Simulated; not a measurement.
# Zr2Br2, r2SCAN: a self-consistent calculation at fixed positions

Program: an electronic-structure code (development build), plane waves with its own PAW datasets. The cell matches entry 4343762 of the Crystallography Open Database, at 1.045 times its volume per atom.

## Input

Lengths are in Å, energies in eV and positions fractional. Keys for the starting density, mixing and convergence are left out.

```yaml
crystal:
  lattice:
    - [3.554455, 0.0, 0.0]
    - [-1.777227, 3.078254, 0.0]
    - [-1.777227, 1.026085, 9.494171]
  atoms:
    - { symbol: Zr, position: [0.2092, 0.7908, 0.6276] }
    - { symbol: Zr, position: [0.7908, 0.2092, 0.3724] }
    - { symbol: Br, position: [0.3917, 0.6083, 0.1751] }
    - { symbol: Br, position: [0.6083, 0.3917, 0.8249] }
kpoints:
  mp_grid: { grid: [6, 6, 2], shift: [0.5, 0.5, 0.0] }
magnetization:
  spin_polarized: false
scf:
  occupations: { method: fermi_dirac, width: 0.1339 }
  lower_state_search: "off"
hamiltonian:
  pseudopotentials: { kind: paw }
  xc: r2scan
basis:
  ecutwfc: 500
```

## Result

- Free energy: -13980.4850 eV per cell, -3495.1213 eV per atom (its zero depends on the PAW datasets)
- Energy extrapolated to zero smearing: -13980.4547 eV per cell
- Valence electrons: 38
- k-points at the start of the run: 24
- Spin: not polarised

Electrons near each atom are the smooth valence density's integral over a sphere (radii in Å: Zr 1.40, Br 1.40). The spheres may overlap, only waves up to 11 Å⁻¹ are summed, and the values aren't ionic charges.

| Atom | Electrons |
|---|---|
| Zr 1 | 9.87 |
| Zr 2 | 9.87 |
| Br 3 | 6.20 |
| Br 4 | 6.20 |

Long-wave Fourier components of the smooth valence density, as its integral over the cell times exp(-iG·r), in electrons:

| h k l | d, Å | Re | Im |
|---|---|---|---|
| 0 0 1 | 9.494 | -9.57 | 0.00 |
| 0 0 2 | 4.747 | -6.05 | 0.00 |
| 0 0 3 | 3.165 | 2.85 | 0.00 |
| 0 1 0 | 3.060 | -1.51 | 0.00 |
| 1 -1 -1 | 3.060 | -1.52 | 0.00 |
| 1 0 0 | 3.060 | -1.51 | 0.00 |
| 0 1 1 | 3.009 | -8.98 | 0.00 |
| 1 -1 0 | 3.009 | -8.98 | 0.00 |
| 1 0 -1 | 3.009 | -8.98 | 0.00 |
| 0 1 -1 | 2.825 | 0.90 | 0.00 |
| 1 -1 -2 | 2.825 | 0.90 | 0.00 |
| 1 0 1 | 2.825 | 0.90 | 0.00 |
| 0 1 2 | 2.708 | 14.2 | 0.00 |
| 1 0 -2 | 2.708 | 14.2 | 0.00 |

This state isn't known to be the ground state.
